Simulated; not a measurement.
# Ru3B2Ce, r2SCAN with spin-orbit coupling: a self-consistent calculation at fixed positions

Program: an electronic-structure code (development build), plane waves with its own PAW datasets. The cell is strained, with displaced atoms. It was generated, and needn't be a real material.

## Input

Lengths are in Å, energies in eV and positions fractional. Keys for the starting density, mixing and convergence are left out.

```yaml
crystal:
  lattice:
    - [5.64979206, 0.01843698, -0.00493245]
    - [-2.80892915, 4.82669845, -0.05342271]
    - [-0.00266925, -0.03492387, 3.13292082]
  atoms:
    - { symbol: Ru, position: [0.5028705, 0.00490409, 0.49810709] }
    - { symbol: Ru, position: [0.49899291, 0.49771501, 0.50037534] }
    - { symbol: Ru, position: [0.99366855, 0.49365008, 0.49981799] }
    - { symbol: B, position: [0.3278912, 0.67101293, 0.01097545] }
    - { symbol: B, position: [0.65504081, 0.32888154, 0.994766] }
    - { symbol: Ce, position: [0.0026691, 0.00774715, 0.99880373] }
kpoints:
  mp_grid: { grid: [4, 4, 6], shift: [0.5, 0.0, 0.0] }
magnetization:
  noncollinear: true
  spin_orbit: true
scf:
  occupations: { method: fermi_dirac }
hamiltonian:
  pseudopotentials: { kind: paw_fr }
  xc: r2scan
basis:
  ecutwfc: 500
```

## Result

- Free energy: -24543.7397 eV per cell, -4090.6233 eV per atom (its zero depends on the PAW datasets)
- Energy extrapolated to zero smearing: -24543.6504 eV per cell
- Valence electrons: 66
- k-points at the start of the run: 48
- Spin: spinor wavefunctions, with every site's spin moment under 0.01 μB

Electrons near each atom are the smooth valence density's integral over a sphere (radii in Å: Ru 1.40, B 1.15, Ce 1.40). The spheres may overlap, only waves up to 11 Å⁻¹ are summed, and the values aren't ionic charges.

| Atom | Electrons |
|---|---|
| Ru 1 | 15.39 |
| Ru 2 | 15.34 |
| Ru 3 | 15.32 |
| B 4 | 2.91 |
| B 5 | 2.99 |
| Ce 6 | 9.35 |

Long-wave Fourier components of the smooth valence density, as its integral over the cell times exp(-iG·r), in electrons:

| h k l | d, Å | Re | Im |
|---|---|---|---|
| 1 0 0 | 4.892 | -7.33 | 0.41 |
| 1 -1 0 | 4.864 | -7.28 | -0.14 |
| 0 1 0 | 4.835 | -7.14 | -1.51 |
| 0 0 1 | 3.132 | -22.3 | -0.13 |
| 2 -1 0 | 2.825 | -2.85 | -0.06 |
| 1 1 0 | 2.808 | -2.83 | -0.22 |
| 1 -2 0 | 2.792 | -2.88 | -0.09 |
| 0 1 -1 | 2.656 | 10.9 | 0.62 |
| 1 0 -1 | 2.654 | 11.1 | -0.67 |
| 1 -1 1 | 2.646 | 11.0 | 0.41 |
| 1 0 1 | 2.623 | 10.7 | -0.43 |
| 1 -1 -1 | 2.622 | 10.7 | 0.04 |
| 0 1 1 | 2.602 | 10.8 | 0.48 |
| 2 0 0 | 2.446 | 25.1 | 0.23 |

This state isn't known to be the ground state. An open f shell has many self-consistent states, and a run often ends in a higher one.
